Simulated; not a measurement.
# NSc, HSE06: a self-consistent calculation at fixed positions

Program: an electronic-structure code (development build), plane waves with its own PAW datasets. The cell is a known structure type with other elements put in, then strained and with its atoms displaced. It was generated, and needn't be a real material.

## Input

Lengths are in Å, energies in eV and positions fractional. Keys for the starting density, mixing and convergence are left out.

```yaml
crystal:
  lattice:
    - [-0.082189, 2.275998, 2.363992]
    - [2.272568, -0.08536, 2.367162]
    - [2.237944, 2.244544, -0.050735]
  atoms:
    - { symbol: "N", position: [0.500739, 0.517556, 0.489068] }
    - { symbol: Sc, position: [0.071204, 0.920362, 0.989053] }
kpoints:
  mp_grid: { grid: [4, 4, 4], shift: [0, 0, 0] }
magnetization:
  spin_polarized: false
scf:
  occupations: { method: fermi_dirac }
hamiltonian:
  pseudopotentials: { kind: paw }
  xc: hse06
basis:
  ecutwfc: 420
```

## Result

The hybrid ran on the mesh above. Its free energy and density were then corrected to a 7×7×7 mesh, by adding the change that a PBE run showed between the two meshes.

- Free energy: -2523.5983 eV per cell, -1261.7991 eV per atom (its zero depends on the PAW datasets)
- Valence electrons: 16
- k-points at the start of the run: 36
- Spin: not polarised

Electrons near each atom are the smooth valence density's integral over a sphere (radii in Å: N 1.02, Sc 1.40). The spheres may overlap, only waves up to 11 Å⁻¹ are summed, and the values aren't ionic charges.

| Atom | Electrons |
|---|---|
| N 1 | 4.90 |
| Sc 2 | 9.76 |

Long-wave Fourier components of the smooth valence density, as the integral over the cell of the density times exp(-iG·r), in electrons:

| h k l | d, Å | Re | Im |
|---|---|---|---|
| 0 1 0 | 2.737 | 1.84 | 3.17 |
| 1 0 0 | 2.733 | 1.96 | -2.51 |
| 0 0 1 | 2.679 | 2.49 | 0.17 |
| 1 1 1 | 2.604 | 2.42 | 0.82 |
| 1 1 0 | 2.390 | 7.84 | -0.06 |
| 1 0 1 | 2.300 | 7.11 | -1.58 |
| 0 1 1 | 2.294 | 6.65 | 2.44 |
| 0 1 -1 | 1.677 | 4.09 | 1.01 |
| 1 0 -1 | 1.673 | 3.95 | -1.55 |
| 1 -1 0 | 1.667 | 3.06 | -2.25 |
| 2 1 1 | 1.638 | 4.01 | -0.97 |
| 1 2 1 | 1.638 | 3.60 | 1.46 |
| 1 1 2 | 1.584 | 3.75 | 0.52 |
| 1 1 -1 | 1.442 | 1.32 | 0.12 |

This state isn't known to be the ground state.
